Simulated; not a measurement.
# Si4Nb4Ir4, PBE: a self-consistent calculation at fixed positions

Program: an electronic-structure code (development build), plane waves with its own PAW datasets. The cell is a crystal's, with a point defect. It was generated, and needn't be a real material.

## Input

Lengths are in Å, energies in eV and positions fractional. Keys for the starting density, mixing and convergence are left out.

```yaml
crystal:
  lattice:
    - [6.596323, -0.100406, -0.127314]
    - [-0.059417, 3.822334, -0.18451]
    - [-0.144473, -0.35382, 7.409283]
  atoms:
    - { symbol: Si, position: [0.746205, 0.250293, 0.36509] }
    - { symbol: Nb, position: [0.780072, 0.708457, 0.870084] }
    - { symbol: Si, position: [0.236236, 0.168953, 0.136562] }
    - { symbol: Si, position: [0.244242, 0.770285, 0.632836] }
    - { symbol: Nb, position: [0.941191, 0.212239, 0.681401] }
    - { symbol: Nb, position: [0.496732, 0.779422, 0.168586] }
    - { symbol: Si, position: [0.468218, 0.189469, 0.813031] }
    - { symbol: Nb, position: [0.05192, 0.734984, 0.331178] }
    - { symbol: Ir, position: [0.345055, 0.203557, 0.441778] }
    - { symbol: Ir, position: [0.148343, 0.805958, 0.950388] }
    - { symbol: Ir, position: [0.838402, 0.233773, 0.080102] }
    - { symbol: Ir, position: [0.621042, 0.758814, 0.565928] }
kpoints:
  mp_grid: { grid: [3, 5, 3], shift: [0.0, 0.0, 0.5] }
magnetization:
  spin_polarized: false
scf:
  occupations: { method: fermi_dirac }
  lower_state_search: "off"
hamiltonian:
  pseudopotentials: { kind: paw }
  xc: pbe
basis:
  ecutwfc: 420
```

## Result

- Free energy: -68493.4156 eV per cell, -5707.7846 eV per atom (its zero depends on the PAW datasets)
- Energy extrapolated to zero smearing: -68493.2720 eV per cell
- Valence electrons: 136
- k-points at the start of the run: 23
- Spin: not polarised

Electrons near each atom are the smooth valence density's integral over a sphere (radii in Å: Si 1.40, Nb 1.40, Ir 1.40). The spheres may overlap, only waves up to 11 Å⁻¹ are summed, and the values aren't ionic charges.

| Atom | Electrons |
|---|---|
| Si 1 | 4.00 |
| Nb 2 | 12.10 |
| Si 3 | 5.22 |
| Si 4 | 4.01 |
| Nb 5 | 11.51 |
| Nb 6 | 11.45 |
| Si 7 | 3.28 |
| Nb 8 | 11.41 |
| Ir 9 | 16.31 |
| Ir 10 | 16.62 |
| Ir 11 | 16.38 |
| Ir 12 | 16.24 |

Long-wave Fourier components of the smooth valence density, as the integral over the cell of the density times exp(-iG·r), in electrons:

| h k l | d, Å | Re | Im |
|---|---|---|---|
| 0 0 1 | 7.379 | 1.82 | -2.76 |
| 1 0 0 | 6.590 | 6.79 | 6.16 |
| 1 0 -1 | 5.019 | 27.8 | 0.75 |
| 1 0 1 | 4.818 | 7.57 | 12.2 |
| 0 1 0 | 3.808 | 12.0 | 13.4 |
| 0 0 2 | 3.689 | 16.4 | -2.48 |
| 0 1 -1 | 3.526 | 4.97 | 7.75 |
| 1 -1 0 | 3.346 | -1.27 | -0.29 |
| 2 0 0 | 3.295 | -2.53 | 2.32 |
| 1 0 -2 | 3.277 | -22.0 | -12.4 |
| 0 1 1 | 3.258 | -3.51 | 6.06 |
| 1 1 0 | 3.250 | 0.11 | -12.4 |
| 1 0 2 | 3.164 | 11.9 | 3.51 |
| 1 -1 1 | 3.123 | -20.3 | 7.67 |

This state isn't known to be the ground state.
